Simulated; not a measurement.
# EuPt5, PBE +U: a self-consistent calculation at fixed positions

Program: an electronic-structure code (development build), plane waves with its own PAW datasets. The cell is a known structure type with other elements put in, then strained and with its atoms displaced. It was generated, and needn't be a real material.

## Input

Lengths are in Å, energies in eV and positions fractional. Keys for the starting density, mixing and convergence are left out.

```yaml
crystal:
  lattice:
    - [2.597603, 4.741039, -0.164546]
    - [-2.698949, 4.799551, -0.094599]
    - [-0.057352, -0.122676, 4.647504]
  atoms:
    - { symbol: Eu, position: [0.042879, 0.987805, 0.997979] }
    - { symbol: Pt, position: [0.496004, 0.492695, 0.502368] }
    - { symbol: Pt, position: [0.480284, 0.974995, 0.473093] }
    - { symbol: Pt, position: [0.963522, 0.546045, 0.469126] }
    - { symbol: Pt, position: [0.253507, 0.334981, 0.061227] }
    - { symbol: Pt, position: [0.663624, 0.644263, 0.998372] }
kpoints:
  mp_grid: { grid: [4, 4, 4], shift: [0.0, 0.0, 0.5] }
magnetization:
  spin_polarized: true
scf:
  occupations: { method: methfessel_paxton, width: 0.144 }
hamiltonian:
  pseudopotentials: { kind: paw }
  xc: pbe
  hubbard:
    projectors: all-electron-ortho-atomic
    sites: [{ species: Eu, l: f, u_eff: 4.08 }]
basis:
  ecutwfc: 420
```

## Result

- Free energy: -71382.1895 eV per cell, -11897.0316 eV per atom (its zero depends on the PAW datasets)
- Energy extrapolated to zero smearing: -71382.1910 eV per cell
- Valence electrons: 107
- k-points at the start of the run: 32
- Spin: collinear
- Total spin moment of the cell: about 6.8 μB

Electrons near each atom are the smooth valence density's integral over a sphere (radii in Å: Eu 1.40, Pt 1.40). The spheres may overlap, only waves up to 11 Å⁻¹ are summed, and the values aren't ionic charges. The spin moments are the program's own, from other spheres that don't overlap.

| Atom | Electrons | Spin moment, μB |
|---|---|---|
| Eu 1 | 14.92 | 6.70 |
| Pt 2 | 16.96 | -0.03 |
| Pt 3 | 17.13 | -0.03 |
| Pt 4 | 17.27 | -0.02 |
| Pt 5 | 17.16 | -0.04 |
| Pt 6 | 17.08 | -0.04 |

Eigenvalues of the Hubbard occupation matrices (spin up; spin down):

- Eu 1 4f: 0.92 0.97 0.98 0.98 0.99 0.99 0.99; 0.00 0.00 0.00 0.00 0.00 0.00 0.00

Long-wave Fourier components of the smooth valence density, as its integral over the cell times exp(-iG·r), in electrons:

| h k l | d, Å | Re | Im |
|---|---|---|---|
| 1 1 0 | 4.764 | -18.6 | -10.6 |
| 0 1 0 | 4.673 | -17.2 | 5.65 |
| 0 0 1 | 4.641 | -1.90 | -10.1 |
| 1 0 0 | 4.584 | -9.89 | -4.39 |
| 1 1 -1 | 3.418 | 5.89 | -14.2 |
| 1 0 -1 | 3.344 | 20.3 | -4.31 |
| 0 1 -1 | 3.298 | 12.0 | -6.22 |
| 0 1 1 | 3.288 | 6.06 | -1.53 |
| 1 1 1 | 3.238 | 9.65 | 2.54 |
| 1 0 1 | 3.185 | 11.3 | -4.66 |
| 1 2 0 | 2.751 | 17.4 | -2.27 |
| 2 1 0 | 2.697 | 12.2 | 7.15 |
| 1 -1 0 | 2.647 | 17.4 | -3.99 |
| 1 2 -1 | 2.402 | 30.5 | 15.5 |

This state isn't known to be the ground state.
